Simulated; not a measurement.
# Ca2Ni2Ge2H2, r2SCAN: a self-consistent calculation at fixed positions

Program: an electronic-structure code (development build), plane waves with its own PAW datasets. The cell is strained, with displaced atoms. It was generated, and needn't be a real material.

## Input

Lengths are in Å, energies in eV and positions fractional. Keys for the starting density, mixing and convergence are left out.

```yaml
crystal:
  lattice:
    - [3.908819, 0.003575, 0.003439]
    - [0.003575, 4.031792, -0.037888]
    - [0.00667, -0.07348, 7.541958]
  atoms:
    - { symbol: Ca, position: [0.21611, 0.271679, 0.140875] }
    - { symbol: Ca, position: [0.759113, 0.730507, 0.837363] }
    - { symbol: Ni, position: [0.679536, 0.215845, 0.484536] }
    - { symbol: Ni, position: [0.29296, 0.829337, 0.472326] }
    - { symbol: Ge, position: [0.285457, 0.196071, 0.645267] }
    - { symbol: Ge, position: [0.789843, 0.734892, 0.333488] }
    - { symbol: H, position: [0.676394, 0.245913, 0.979398] }
    - { symbol: H, position: [0.190472, 0.762305, 0.973774] }
kpoints:
  mp_grid: { grid: [5, 5, 3], shift: [0.0, 0.0, 0.5] }
magnetization:
  spin_polarized: false
scf:
  occupations: { method: fermi_dirac, width: 0.0602 }
  lower_state_search: "off"
hamiltonian:
  pseudopotentials: { kind: paw }
  xc: r2scan
basis:
  ecutwfc: 500
```

## Result

- Free energy: -23973.3509 eV per cell, -2996.6689 eV per atom (its zero depends on the PAW datasets)
- Energy extrapolated to zero smearing: -23973.3366 eV per cell
- Valence electrons: 86
- k-points at the start of the run: 38
- Spin: not polarised

Electrons near each atom are the smooth valence density's integral over a sphere (radii in Å: Ca 1.40, Ni 1.38, Ge 1.40, H 0.66). The spheres may overlap, only waves up to 11 Å⁻¹ are summed, and the values aren't ionic charges.

| Atom | Electrons |
|---|---|
| Ca 1 | 8.48 |
| Ca 2 | 8.52 |
| Ni 3 | 18.37 |
| Ni 4 | 18.47 |
| Ge 5 | 13.96 |
| Ge 6 | 13.38 |
| H 7 | 0.68 |
| H 8 | 0.69 |

Long-wave Fourier components of the smooth valence density, as its integral over the cell times exp(-iG·r), in electrons:

| h k l | d, Å | Re | Im |
|---|---|---|---|
| 0 0 1 | 7.541 | -36.3 | -4.62 |
| 0 1 0 | 4.031 | 11.6 | -0.92 |
| 1 0 0 | 3.909 | -8.52 | -0.88 |
| 0 0 2 | 3.771 | 17.9 | 6.82 |
| 0 1 -1 | 3.584 | -20.2 | -0.45 |
| 0 1 1 | 3.527 | -5.00 | 3.85 |
| 1 0 1 | 3.473 | 16.8 | -2.27 |
| 1 0 -1 | 3.468 | 5.49 | 4.79 |
| 1 1 0 | 2.809 | -7.71 | -0.90 |
| 1 -1 0 | 2.804 | -0.28 | -14.0 |
| 0 1 -2 | 2.780 | 36.5 | -4.61 |
| 0 1 2 | 2.728 | -18.4 | -6.32 |
| 1 0 2 | 2.716 | -33.4 | -2.92 |
| 1 0 -2 | 2.711 | 13.8 | -4.66 |

This state isn't known to be the ground state.
